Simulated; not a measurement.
# F6HgPt, r2SCAN: a self-consistent calculation at fixed positions

Program: an electronic-structure code (development build), plane waves with its own PAW datasets. The cell is a known structure type with other elements put in, at an estimated volume. It was generated, and needn't be a real material.

## Input

Lengths are in Å, energies in eV and positions fractional. Keys for the starting density, mixing and convergence are left out.

```yaml
crystal:
  lattice:
    - [5.177045, 0.0, 0.0]
    - [-2.588522, 4.483454, 0.0]
    - [-2.588522, 1.494485, 4.930563]
  atoms:
    - { symbol: F, position: [0.248, 0.085, 0.787] }
    - { symbol: F, position: [0.915, 0.376, 0.787] }
    - { symbol: F, position: [0.624, 0.752, 0.787] }
    - { symbol: F, position: [0.752, 0.915, 0.213] }
    - { symbol: F, position: [0.085, 0.624, 0.213] }
    - { symbol: F, position: [0.376, 0.248, 0.213] }
    - { symbol: Hg, position: [0.5, 0.5, 0.5] }
    - { symbol: Pt, position: [0.0, 0.0, 0.0] }
kpoints:
  mp_grid: { grid: [4, 4, 4], shift: [0.0, 0.0, 0.5] }
magnetization:
  spin_polarized: false
scf:
  occupations: { method: fermi_dirac }
  lower_state_search: "off"
hamiltonian:
  pseudopotentials: { kind: paw }
  xc: r2scan
total_charge: 2
basis:
  ecutwfc: 500
```

## Result

- Free energy: -31226.2483 eV per cell, -3903.2810 eV per atom (its zero depends on the PAW datasets)
- Energy extrapolated to zero smearing: -31226.1121 eV per cell
- Valence electrons: 78
- k-points at the start of the run: 12
- Spin: not polarised

Electrons near each atom are the smooth valence density's integral over a sphere (radii in Å: F 0.96, Hg 1.40, Pt 1.40). The spheres may overlap, only waves up to 11 Å⁻¹ are summed, and the values aren't ionic charges.

| Atom | Electrons |
|---|---|
| F 1 | 6.61 |
| F 2 | 6.61 |
| F 3 | 6.61 |
| F 4 | 6.61 |
| F 5 | 6.61 |
| F 6 | 6.61 |
| Hg 7 | 18.11 |
| Pt 8 | 17.25 |

Long-wave Fourier components of the smooth valence density, as its integral over the cell times exp(-iG·r), in electrons:

| h k l | d, Å | Re | Im |
|---|---|---|---|
| 0 0 1 | 4.931 | 6.72 | 0.00 |
| 0 1 0 | 4.291 | -0.09 | 0.00 |
| 1 0 0 | 4.291 | -0.09 | 0.00 |
| 1 -1 -1 | 4.291 | -0.09 | 0.00 |
| 0 1 1 | 3.834 | 29.7 | 0.00 |
| 1 0 -1 | 3.834 | 29.7 | 0.00 |
| 1 -1 0 | 3.834 | 29.7 | 0.00 |
| 1 -1 -2 | 2.853 | 20.0 | 0.00 |
| 0 1 -1 | 2.853 | 20.0 | 0.00 |
| 1 0 1 | 2.853 | 20.0 | 0.00 |
| 1 1 0 | 2.588 | 5.58 | 0.00 |
| 1 -2 -1 | 2.588 | 5.58 | 0.00 |
| 2 -1 -1 | 2.588 | 5.58 | 0.00 |
| 0 1 2 | 2.469 | -2.35 | 0.00 |

This state isn't known to be the ground state.
